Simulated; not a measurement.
# Pb4Mg4Ba2, r2SCANh: a self-consistent calculation at fixed positions

Program: an electronic-structure code (development build), plane waves with its own PAW datasets. The cell is strained, with displaced atoms. It was generated, and needn't be a real material.

## Input

Lengths are in Å, energies in eV and positions fractional. Keys for the starting density, mixing and convergence are left out.

```yaml
crystal:
  lattice:
    - [4.96243, -0.052438, 0.01548]
    - [-0.052438, 5.172081, 0.008282]
    - [0.037492, 0.020059, 11.489278]
  atoms:
    - { symbol: Pb, position: [0.040262, 0.523558, 0.876502] }
    - { symbol: Pb, position: [0.480585, 0.916951, 0.142736] }
    - { symbol: Mg, position: [0.020127, 0.947484, 0.01666] }
    - { symbol: Mg, position: [0.504962, 0.503093, 0.010238] }
    - { symbol: Mg, position: [0.963988, 0.463772, 0.626888] }
    - { symbol: Mg, position: [0.448576, 0.99168, 0.370144] }
    - { symbol: Ba, position: [0.009743, 0.510236, 0.23395] }
    - { symbol: Ba, position: [0.480826, 0.979591, 0.740835] }
    - { symbol: Pb, position: [0.964971, 0.016788, 0.502126] }
    - { symbol: Pb, position: [0.50923, 0.513167, 0.509606] }
kpoints:
  mp_grid: { grid: [3, 2, 1], shift: [0, 0, 0] }
magnetization:
  spin_polarized: false
scf:
  occupations: { method: fermi_dirac }
hamiltonian:
  pseudopotentials: { kind: paw }
  xc: r2scanh
basis:
  ecutwfc: 500
```

## Result

The hybrid ran on the mesh above. Its free energy and density were then corrected to a 4×4×2 mesh, by adding the change that an r2SCAN run showed between the two meshes.

- Free energy: -67317.4076 eV per cell, -6731.7408 eV per atom (its zero depends on the PAW datasets)
- Valence electrons: 116
- k-points at the start of the run: 4
- Spin: not polarised

Electrons near each atom are the smooth valence density's integral over a sphere (radii in Å: Pb 1.40, Mg 1.40, Ba 1.40). The spheres may overlap, only waves up to 11 Å⁻¹ are summed, and the values aren't ionic charges.

| Atom | Electrons |
|---|---|
| Pb 1 | 12.23 |
| Pb 2 | 12.35 |
| Mg 3 | 8.94 |
| Mg 4 | 8.95 |
| Mg 5 | 9.01 |
| Mg 6 | 8.98 |
| Ba 7 | 7.37 |
| Ba 8 | 7.34 |
| Pb 9 | 12.17 |
| Pb 10 | 12.17 |

Long-wave Fourier components of the smooth valence density, as its integral over the cell times exp(-iG·r), in electrons:

| h k l | d, Å | Re | Im |
|---|---|---|---|
| 0 0 1 | 11.489 | -2.50 | -1.82 |
| 0 0 2 | 5.745 | 23.3 | -6.61 |
| 0 1 0 | 5.171 | -1.70 | 9.73 |
| 1 0 0 | 4.962 | -0.30 | -3.82 |
| 0 1 1 | 4.722 | 1.40 | -6.80 |
| 0 1 -1 | 4.710 | -7.88 | 24.0 |
| 1 0 1 | 4.566 | -0.64 | 8.46 |
| 1 0 -1 | 4.544 | 3.76 | -20.1 |
| 0 1 2 | 3.850 | -1.02 | -0.71 |
| 0 1 -2 | 3.837 | -4.58 | 1.66 |
| 0 0 3 | 3.830 | -7.18 | 1.06 |
| 1 0 2 | 3.767 | 7.49 | 5.97 |
| 1 0 -2 | 3.743 | -3.02 | 0.05 |
| 1 -1 0 | 3.618 | -9.26 | 2.09 |

This state isn't known to be the ground state.
